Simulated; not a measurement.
# CdSc, PBE: a self-consistent calculation at fixed positions

Program: an electronic-structure code (development build), plane waves with its own PAW datasets. The cell is a known structure type with other elements put in, at an estimated volume. It was generated, and needn't be a real material.

## Input

Lengths are in Å, energies in eV and positions fractional. Keys for the starting density, mixing and convergence are left out.

```yaml
crystal:
  lattice:
    - [0.0, 2.633836, 2.633836]
    - [2.633836, 0.0, 2.633836]
    - [2.633836, 2.633836, 0.0]
  atoms:
    - { symbol: Cd, position: [0.0, 0.0, 0.0] }
    - { symbol: Sc, position: [0.5, 0.5, 0.5] }
kpoints:
  mp_grid: { grid: [6, 6, 6], shift: [0.0, 0.0, 0.0] }
magnetization:
  spin_polarized: false
scf:
  occupations: { method: fermi_dirac }
  lower_state_search: "off"
hamiltonian:
  pseudopotentials: { kind: paw }
  xc: pbe
basis:
  ecutwfc: 420
```

## Result

- Free energy: -10388.9234 eV per cell, -5194.4617 eV per atom (its zero depends on the PAW datasets)
- Energy extrapolated to zero smearing: -10388.8946 eV per cell
- Valence electrons: 31
- k-points at the start of the run: 16
- Spin: not polarised

Electrons near each atom are the smooth valence density's integral over a sphere (radii in Å: Cd 1.40, Sc 1.40). The spheres may overlap, only waves up to 11 Å⁻¹ are summed, and the values aren't ionic charges.

| Atom | Electrons |
|---|---|
| Cd 1 | 19.20 |
| Sc 2 | 9.84 |

Long-wave Fourier components of the smooth valence density, as its integral over the cell times exp(-iG·r), in electrons:

| h k l | d, Å | Re | Im |
|---|---|---|---|
| 0 0 1 | 3.041 | 7.15 | 0.00 |
| 0 1 0 | 3.041 | 7.15 | 0.00 |
| 1 0 0 | 3.041 | 7.15 | 0.00 |
| 1 1 1 | 3.041 | 7.15 | 0.00 |
| 0 1 1 | 2.634 | 17.7 | 0.00 |
| 1 0 1 | 2.634 | 17.7 | 0.00 |
| 1 1 0 | 2.634 | 17.7 | 0.00 |
| 0 1 -1 | 1.862 | 12.1 | 0.00 |
| 1 0 -1 | 1.862 | 12.1 | 0.00 |
| 1 1 2 | 1.862 | 12.1 | 0.00 |
| 1 2 1 | 1.862 | 12.1 | 0.00 |
| 1 -1 0 | 1.862 | 12.1 | 0.00 |
| 2 1 1 | 1.862 | 12.1 | 0.00 |
| 0 1 2 | 1.588 | 3.71 | 0.00 |

This state isn't known to be the ground state.
